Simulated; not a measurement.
# H3BNd, r2SCANh: a self-consistent calculation at fixed positions

Program: an electronic-structure code (development build), plane waves with its own PAW datasets. The cell is a known structure type with other elements put in, at an estimated volume. It was generated, and needn't be a real material.

## Input

Lengths are in Å, energies in eV and positions fractional. Keys for the starting density, mixing and convergence are left out.

```yaml
crystal:
  lattice:
    - [3.509013, 0.0, 0.0]
    - [0.0, 3.509013, 0.0]
    - [0.0, 0.0, 4.440147]
  atoms:
    - { symbol: H, position: [0.5, 0.5, 0.1059] }
    - { symbol: B, position: [0.5, 0.5, 0.662] }
    - { symbol: H, position: [0.0, 0.5, 0.5] }
    - { symbol: H, position: [0.5, 0.0, 0.5] }
    - { symbol: Nd, position: [0.0, 0.0, 0.0] }
kpoints:
  mp_grid: { grid: [3, 3, 3], shift: [0, 0, 0] }
magnetization:
  spin_polarized: false
scf:
  occupations: { method: fermi_dirac }
hamiltonian:
  pseudopotentials: { kind: paw }
  xc: r2scanh
basis:
  ecutwfc: 500
```

## Result

The hybrid ran on the mesh above. Its free energy and density were then corrected to a 5×5×4 mesh, by adding the change that an r2SCAN run showed between the two meshes.

- Free energy: -7542.8252 eV per cell, -1508.5650 eV per atom (its zero depends on the PAW datasets)
- Valence electrons: 20
- Spin: not polarised

Electrons near each atom are the smooth valence density's integral over a sphere (radii in Å: H 0.66, B 1.15, Nd 1.40). The spheres may overlap, only waves up to 11 Å⁻¹ are summed, and the values aren't ionic charges.

| Atom | Electrons |
|---|---|
| H 1 | 0.61 |
| B 2 | 2.31 |
| H 3 | 0.55 |
| H 4 | 0.55 |
| Nd 5 | 11.54 |

Long-wave Fourier components of the smooth valence density, as its integral over the cell times exp(-iG·r), in electrons:

| h k l | d, Å | Re | Im |
|---|---|---|---|
| 0 0 1 | 4.440 | 7.47 | 1.28 |
| 0 1 0 | 3.509 | 5.30 | 0.00 |
| 1 0 0 | 3.509 | 5.35 | 0.00 |
| 0 1 1 | 2.753 | 5.87 | -0.50 |
| 0 1 -1 | 2.753 | 5.87 | 0.50 |
| 1 0 1 | 2.753 | 5.94 | -0.53 |
| 1 0 -1 | 2.753 | 5.94 | 0.53 |
| 1 1 0 | 2.481 | 5.31 | 0.00 |
| 1 -1 0 | 2.481 | 5.31 | 0.00 |
| 0 0 2 | 2.220 | 4.89 | -1.03 |
| 1 1 1 | 2.166 | 4.95 | 0.12 |
| 1 1 -1 | 2.166 | 4.95 | -0.12 |
| 1 -1 1 | 2.166 | 4.95 | 0.12 |
| 1 -1 -1 | 2.166 | 4.95 | -0.12 |

This state isn't known to be the ground state.
